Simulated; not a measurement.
# Eu4H8, a composed functional: a self-consistent calculation at fixed positions

Program: an electronic-structure code (development build), plane waves with its own PAW datasets. The cell is a slab in vacuum. It was generated, and needn't be a real material.

## Input

Lengths are in Å, energies in eV and positions fractional. Keys for the starting density, mixing and convergence are left out.

```yaml
crystal:
  lattice:
    - [7.62554, 0.0, 0.0]
    - [0.288818, -3.867569, 0.0]
    - [0.0, 0.0, 21.758583]
  atoms:
    - { symbol: Eu, position: [0.376439, 0.259506, 0.049691] }
    - { symbol: Eu, position: [0.884899, 0.766664, 0.042733] }
    - { symbol: Eu, position: [0.102946, 0.314863, 0.191419] }
    - { symbol: Eu, position: [0.608449, 0.800774, 0.188366] }
    - { symbol: H, position: [0.667588, 0.32985, 0.268529] }
    - { symbol: H, position: [0.174912, 0.786641, 0.111391] }
    - { symbol: H, position: [0.824905, 0.279486, 0.126574] }
    - { symbol: H, position: [0.313719, 0.822522, 0.253678] }
    - { symbol: H, position: [0.072046, 0.250264, 0.016138] }
    - { symbol: H, position: [0.570744, 0.776957, 0.078114] }
    - { symbol: H, position: [0.424537, 0.302889, 0.159981] }
    - { symbol: H, position: [0.926875, 0.809622, 0.22129] }
kpoints:
  mp_grid: { grid: [3, 5, 1], shift: [0.0, 0.0, 0.0] }
magnetization:
  spin_polarized: false
scf:
  occupations: { method: fermi_dirac }
  lower_state_search: "off"
hamiltonian:
  pseudopotentials: { kind: paw }
  xc:
    exchange: { pbe: { weight: 1.0, kappa: 1.209, mu: 0.1138 } }
    correlation: pbesol
basis:
  ecutwfc: 420
```

## Result

- Free energy: -34718.6465 eV per cell, -2893.2205 eV per atom (its zero depends on the PAW datasets)
- Energy extrapolated to zero smearing: -34716.8160 eV per cell
- Valence electrons: 76
- k-points at the start of the run: 8
- Spin: not polarised

Electrons near each atom are the smooth valence density's integral over a sphere (radii in Å: Eu 1.40, H 0.66). The spheres may overlap, only waves up to 11 Å⁻¹ are summed, and the values aren't ionic charges.

| Atom | Electrons |
|---|---|
| Eu 1 | 14.69 |
| Eu 2 | 14.67 |
| Eu 3 | 14.60 |
| Eu 4 | 14.59 |
| H 5 | 0.55 |
| H 6 | 0.57 |
| H 7 | 0.57 |
| H 8 | 0.55 |
| H 9 | 0.61 |
| H 10 | 0.62 |
| H 11 | 0.62 |
| H 12 | 0.60 |

Long-wave Fourier components of the smooth valence density, as its integral over the cell times exp(-iG·r), in electrons:

| h k l | d, Å | Re | Im |
|---|---|---|---|
| 0 0 1 | 21.759 | 48.2 | -46.5 |
| 0 0 2 | 10.879 | 1.72 | -43.5 |
| 1 0 0 | 7.604 | 0.79 | -0.19 |
| 0 0 3 | 7.253 | -9.10 | -10.5 |
| 1 0 1 | 7.179 | 1.06 | -0.01 |
| 1 0 -1 | 7.179 | 1.13 | -0.94 |
| 1 0 2 | 6.233 | 0.67 | -0.02 |
| 1 0 -2 | 6.233 | 2.01 | -1.11 |
| 0 0 4 | 5.440 | 13.0 | 1.40 |
| 1 0 3 | 5.248 | 0.57 | 1.00 |
| 1 0 -3 | 5.248 | 2.81 | -1.02 |
| 1 0 4 | 4.424 | 1.93 | 1.47 |
| 1 0 -4 | 4.424 | 4.22 | -0.41 |
| 0 0 5 | 4.352 | 25.5 | -18.3 |

This state isn't known to be the ground state.
